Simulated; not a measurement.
# NiF6Pt, r2SCAN +U: a self-consistent calculation at fixed positions

Program: an electronic-structure code (development build), plane waves with its own PAW datasets. The cell is a slab in vacuum. It was generated, and needn't be a real material.

## Input

Lengths are in Å, energies in eV and positions fractional. Keys for the starting density, mixing and convergence are left out.

```yaml
crystal:
  lattice:
    - [5.325383, 0.0, 0.0]
    - [-0.127592, 5.211551, 0.0]
    - [0.0, 0.0, 19.42941932]
  atoms:
    - { symbol: Ni, position: [0.630294, 0.342064, 0.46091603] }
    - { symbol: F, position: [0.849602, 0.002268, 0.43974893] }
    - { symbol: F, position: [0.11361, 0.965171, 0.55949297] }
    - { symbol: F, position: [0.955385, 0.538409, 0.48918839] }
    - { symbol: F, position: [0.44474, 0.630776, 0.48493389] }
    - { symbol: F, position: [0.626946, 0.197103, 0.56251909] }
    - { symbol: F, position: [0.333603, 0.129401, 0.43748091] }
    - { symbol: Pt, position: [0.139565, 0.832288, 0.45967586] }
kpoints:
  mp_grid: { grid: [4, 4, 1], shift: [0.0, 0.5, 0.0] }
magnetization:
  spin_polarized: true
scf:
  occupations: { method: fermi_dirac }
hamiltonian:
  pseudopotentials: { kind: paw }
  xc: r2scan
  hubbard:
    projectors: all-electron-ortho-atomic
    sites: [{ species: Ni, l: d, u_eff: 2.14 }]
efield:
  axis: 3
  dipole_correction: true
  amplitude: -0.012
basis:
  ecutwfc: 500
```

## Result

- Free energy: -23232.2353 eV per cell, -2904.0294 eV per atom (its zero depends on the PAW datasets)
- Energy extrapolated to zero smearing: -23232.1636 eV per cell
- Valence electrons: 78
- k-points at the start of the run: 8
- Spin: collinear
- Total spin moment of the cell: about 3.1 μB

Electrons near each atom are the smooth valence density's integral over a sphere (radii in Å: Ni 1.38, F 0.96, Pt 1.40). The spheres may overlap, only waves up to 11 Å⁻¹ are summed, and the values aren't ionic charges. The spin moments are the program's own, from other spheres that don't overlap.

| Atom | Electrons | Spin moment, μB |
|---|---|---|
| Ni 1 | 17.24 | 1.67 |
| F 2 | 6.80 | 0.03 |
| F 3 | 6.53 | 0.27 |
| F 4 | 6.77 | 0.03 |
| F 5 | 6.75 | 0.03 |
| F 6 | 6.47 | 0.53 |
| F 7 | 6.80 | 0.03 |
| Pt 8 | 17.48 | 0.20 |

Eigenvalues of the Hubbard occupation matrices (spin up; spin down):

- Ni 1 3d: 0.99 0.99 1.00 1.00 1.00; 0.11 0.12 0.99 1.00 1.00

Long-wave Fourier components of the smooth valence density, as its integral over the cell times exp(-iG·r), in electrons:

| h k l | d, Å | Re | Im |
|---|---|---|---|
| 0 0 1 | 19.429 | -74.1 | -9.73 |
| 0 0 2 | 9.715 | 63.2 | 18.4 |
| 0 0 3 | 6.476 | -47.3 | -25.0 |
| 1 0 0 | 5.324 | -0.40 | -0.12 |
| 0 1 0 | 5.212 | 7.34 | -3.75 |
| 1 0 1 | 5.135 | -0.15 | 0.34 |
| 1 0 -1 | 5.135 | 1.00 | -0.27 |
| 0 1 1 | 5.034 | -5.41 | 3.17 |
| 0 1 -1 | 5.034 | -6.39 | 3.02 |
| 0 0 4 | 4.857 | 29.2 | 29.2 |
| 1 0 2 | 4.669 | 0.41 | -0.53 |
| 1 0 -2 | 4.669 | -1.38 | 0.87 |
| 0 1 2 | 4.593 | 1.07 | -1.64 |
| 0 1 -2 | 4.593 | 2.76 | -0.88 |

This state isn't known to be the ground state.
